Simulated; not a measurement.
# Ag2Ga2Se4, r2SCAN: a self-consistent calculation at fixed positions

Program: an electronic-structure code (development build), plane waves with its own PAW datasets. The cell is a known structure type with other elements put in, then strained and with its atoms displaced. It was generated, and needn't be a real material.

## Input

Lengths are in Å, energies in eV and positions fractional. Keys for the starting density, mixing and convergence are left out.

```yaml
crystal:
  lattice:
    - [0.102633, 5.873678, 0.010033]
    - [5.622326, 0.102633, 0.053352]
    - [2.810234, 2.97833, -5.765684]
  atoms:
    - { symbol: Ag, position: [0.953026, 0.049257, 0.002724] }
    - { symbol: Ag, position: [0.735605, 0.229112, 0.509866] }
    - { symbol: Ga, position: [0.512008, 0.459183, 0.025148] }
    - { symbol: Ga, position: [0.217577, 0.739065, 0.555004] }
    - { symbol: Se, position: [0.398481, 0.423038, 0.731625] }
    - { symbol: Se, position: [0.579259, 0.079759, 0.265342] }
    - { symbol: Se, position: [0.867424, 0.867883, 0.731235] }
    - { symbol: Se, position: [0.168563, 0.626896, 0.231275] }
kpoints:
  mp_grid: { grid: [4, 4, 3], shift: [0.0, 0.0, 0.5] }
magnetization:
  spin_polarized: false
scf:
  occupations: { method: fermi_dirac }
  lower_state_search: "off"
hamiltonian:
  pseudopotentials: { kind: paw }
  xc: r2scan
basis:
  ecutwfc: 500
```

## Result

- Free energy: -44703.4183 eV per cell, -5587.9273 eV per atom (its zero depends on the PAW datasets)
- Energy extrapolated to zero smearing: -44703.4183 eV per cell
- Valence electrons: 128
- k-points at the start of the run: 26
- Spin: not polarised

Electrons near each atom are the smooth valence density's integral over a sphere (radii in Å: Ag 1.40, Ga 1.40, Se 1.40). The spheres may overlap, only waves up to 11 Å⁻¹ are summed, and the values aren't ionic charges.

| Atom | Electrons |
|---|---|
| Ag 1 | 18.17 |
| Ag 2 | 18.17 |
| Ga 3 | 12.12 |
| Ga 4 | 12.35 |
| Se 5 | 15.23 |
| Se 6 | 15.42 |
| Se 7 | 15.34 |
| Se 8 | 15.05 |

Long-wave Fourier components of the smooth valence density, as the integral over the cell of the density times exp(-iG·r), in electrons:

| h k l | d, Å | Re | Im |
|---|---|---|---|
| 0 0 1 | 5.797 | -2.45 | 2.71 |
| 1 0 0 | 5.244 | -1.86 | 7.46 |
| 1 0 1 | 5.231 | 1.66 | 2.96 |
| 0 1 0 | 5.093 | 5.66 | -5.78 |
| 0 1 1 | 5.020 | -2.25 | -4.68 |
| 1 1 1 | 4.134 | -0.39 | 3.36 |
| 1 -1 0 | 3.989 | -2.82 | 9.63 |
| 1 1 0 | 3.391 | 46.6 | 50.5 |
| 1 1 2 | 3.341 | 50.1 | -49.3 |
| 1 -1 1 | 3.303 | 40.5 | 45.3 |
| 1 -1 -1 | 3.269 | 37.8 | -34.2 |
| 1 0 -1 | 3.232 | 8.39 | -6.77 |
| 1 0 2 | 3.224 | 3.26 | 11.9 |
| 0 1 -1 | 3.212 | 4.26 | 2.47 |

This state isn't known to be the ground state.
